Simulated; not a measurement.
# Te2Sc6Rh, PBEsol: a self-consistent calculation at fixed positions

Program: an electronic-structure code (development build), plane waves with its own PAW datasets. The cell is a crystal's, with a point defect. It was generated, and needn't be a real material.

## Input

Lengths are in Å, energies in eV and positions fractional. Keys for the starting density, mixing and convergence are left out.

```yaml
crystal:
  lattice:
    - [3.923112, 6.590761, 0.004505]
    - [-3.747382, 6.489303, -0.105076]
    - [0.054491, -0.028874, 3.621365]
  atoms:
    - { symbol: Te, position: [0.235, 0.795175, 0.010728] }
    - { symbol: Sc, position: [0.746965, 0.99576, 0.010072] }
    - { symbol: Sc, position: [0.015862, 0.268724, 0.056428] }
    - { symbol: Sc, position: [0.636042, 0.396132, 0.43116] }
    - { symbol: Sc, position: [0.348682, 0.043905, 0.470548] }
    - { symbol: Sc, position: [0.007327, 0.599324, 0.431966] }
    - { symbol: Rh, position: [0.024747, 0.971414, 0.455917] }
    - { symbol: Te, position: [0.320925, 0.354077, 0.080706] }
    - { symbol: Sc, position: [0.663191, 0.686033, 0.058856] }
kpoints:
  mp_grid: { grid: [3, 3, 5], shift: [0.5, 0.0, 0.0] }
magnetization:
  spin_polarized: false
scf:
  occupations: { method: fermi_dirac }
  lower_state_search: "off"
hamiltonian:
  pseudopotentials: { kind: paw }
  xc: pbesol
basis:
  ecutwfc: 420
```

## Result

- Free energy: -32810.9105 eV per cell, -3645.6567 eV per atom (its zero depends on the PAW datasets)
- Energy extrapolated to zero smearing: -32810.7517 eV per cell
- Valence electrons: 115
- k-points at the start of the run: 23
- Spin: not polarised

Electrons near each atom are the smooth valence density's integral over a sphere (radii in Å: Te 1.40, Sc 1.40, Rh 1.40). The spheres may overlap, only waves up to 11 Å⁻¹ are summed, and the values aren't ionic charges.

| Atom | Electrons |
|---|---|
| Te 1 | 14.67 |
| Sc 2 | 9.68 |
| Sc 3 | 9.87 |
| Sc 4 | 9.59 |
| Sc 5 | 9.79 |
| Sc 6 | 9.82 |
| Rh 7 | 16.92 |
| Te 8 | 14.47 |
| Sc 9 | 9.80 |

Long-wave Fourier components of the smooth valence density, as its integral over the cell times exp(-iG·r), in electrons:

| h k l | d, Å | Re | Im |
|---|---|---|---|
| 1 0 0 | 6.692 | 12.7 | -13.2 |
| 1 1 0 | 6.538 | 8.94 | 0.62 |
| 0 1 0 | 6.537 | 9.02 | 1.79 |
| 2 1 0 | 3.834 | 10.6 | -1.71 |
| 1 -1 0 | 3.833 | 11.6 | -8.59 |
| 1 2 0 | 3.746 | 16.4 | 5.31 |
| 0 0 1 | 3.620 | 8.96 | -22.6 |
| 2 0 0 | 3.346 | -5.14 | -6.14 |
| 2 2 0 | 3.269 | 9.11 | -5.32 |
| 0 2 0 | 3.268 | 4.79 | 12.8 |
| 0 1 -1 | 3.212 | -3.28 | -1.49 |
| 1 0 1 | 3.208 | -11.3 | -5.96 |
| 1 1 -1 | 3.189 | -7.22 | 1.84 |
| 1 0 -1 | 3.161 | -6.65 | -1.17 |

This state isn't known to be the ground state.
